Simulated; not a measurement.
# Ge2Cl6Rb2, r2SCAN: a self-consistent calculation at fixed positions

Program: an electronic-structure code (development build), plane waves with its own PAW datasets. The cell is strained, with displaced atoms. It was generated, and needn't be a real material.

## Input

Lengths are in Å, energies in eV and positions fractional. Keys for the starting density, mixing and convergence are left out.

```yaml
crystal:
  lattice:
    - [7.923284, 0.087264, 0.005746]
    - [0.075826, 6.995792, 0.035027]
    - [-1.614527, 0.010261, 5.613115]
  atoms:
    - { symbol: Ge, position: [0.119528, 0.244642, 0.076792] }
    - { symbol: Ge, position: [0.885051, 0.746963, 0.927579] }
    - { symbol: Cl, position: [0.121378, 0.244845, 0.681827] }
    - { symbol: Cl, position: [0.875224, 0.753425, 0.3308] }
    - { symbol: Cl, position: [0.324581, 0.007904, 0.173072] }
    - { symbol: Cl, position: [0.67338, 0.505868, 0.809264] }
    - { symbol: Cl, position: [0.680964, 0.99309, 0.817336] }
    - { symbol: Cl, position: [0.320098, 0.497939, 0.186257] }
    - { symbol: Rb, position: [0.703259, 0.252371, 0.321377] }
    - { symbol: Rb, position: [0.285813, 0.752355, 0.67898] }
kpoints:
  mp_grid: { grid: [3, 3, 3], shift: [0.5, 0.5, 0.5] }
magnetization:
  spin_polarized: false
scf:
  occupations: { method: methfessel_paxton, width: 0.0208 }
  lower_state_search: "off"
hamiltonian:
  pseudopotentials: { kind: paw }
  xc: r2scan
basis:
  ecutwfc: 500
```

## Result

- Free energy: -21677.9593 eV per cell, -2167.7959 eV per atom (its zero depends on the PAW datasets)
- Energy extrapolated to zero smearing: -21677.9593 eV per cell
- Valence electrons: 88
- k-points at the start of the run: 14
- Spin: not polarised

Electrons near each atom are the smooth valence density's integral over a sphere (radii in Å: Ge 1.40, Cl 1.28, Rb 1.40). The spheres may overlap, only waves up to 11 Å⁻¹ are summed, and the values aren't ionic charges.

| Atom | Electrons |
|---|---|
| Ge 1 | 12.78 |
| Ge 2 | 12.69 |
| Cl 3 | 6.23 |
| Cl 4 | 6.22 |
| Cl 5 | 6.26 |
| Cl 6 | 6.23 |
| Cl 7 | 6.24 |
| Cl 8 | 6.23 |
| Rb 9 | 7.44 |
| Rb 10 | 7.44 |

Long-wave Fourier components of the smooth valence density, as its integral over the cell times exp(-iG·r), in electrons:

| h k l | d, Å | Re | Im |
|---|---|---|---|
| 1 0 0 | 7.614 | 13.1 | -0.32 |
| 0 1 0 | 6.994 | 0.46 | 0.11 |
| 0 0 1 | 5.614 | 19.9 | 0.12 |
| 1 0 -1 | 5.265 | 16.7 | -1.19 |
| 1 1 0 | 5.213 | -11.3 | 0.09 |
| 1 -1 0 | 5.091 | 12.2 | -0.97 |
| 0 1 1 | 4.400 | -11.9 | -0.17 |
| 0 1 -1 | 4.357 | 13.1 | -0.25 |
| 1 1 -1 | 4.221 | -17.7 | -0.76 |
| 1 -1 -1 | 4.192 | 16.5 | -0.03 |
| 1 0 1 | 4.020 | 2.51 | -0.42 |
| 2 0 0 | 3.807 | -18.1 | -0.74 |
| 2 0 -1 | 3.654 | -5.28 | 0.27 |
| 1 1 1 | 3.515 | -12.8 | -0.08 |

This state isn't known to be the ground state.
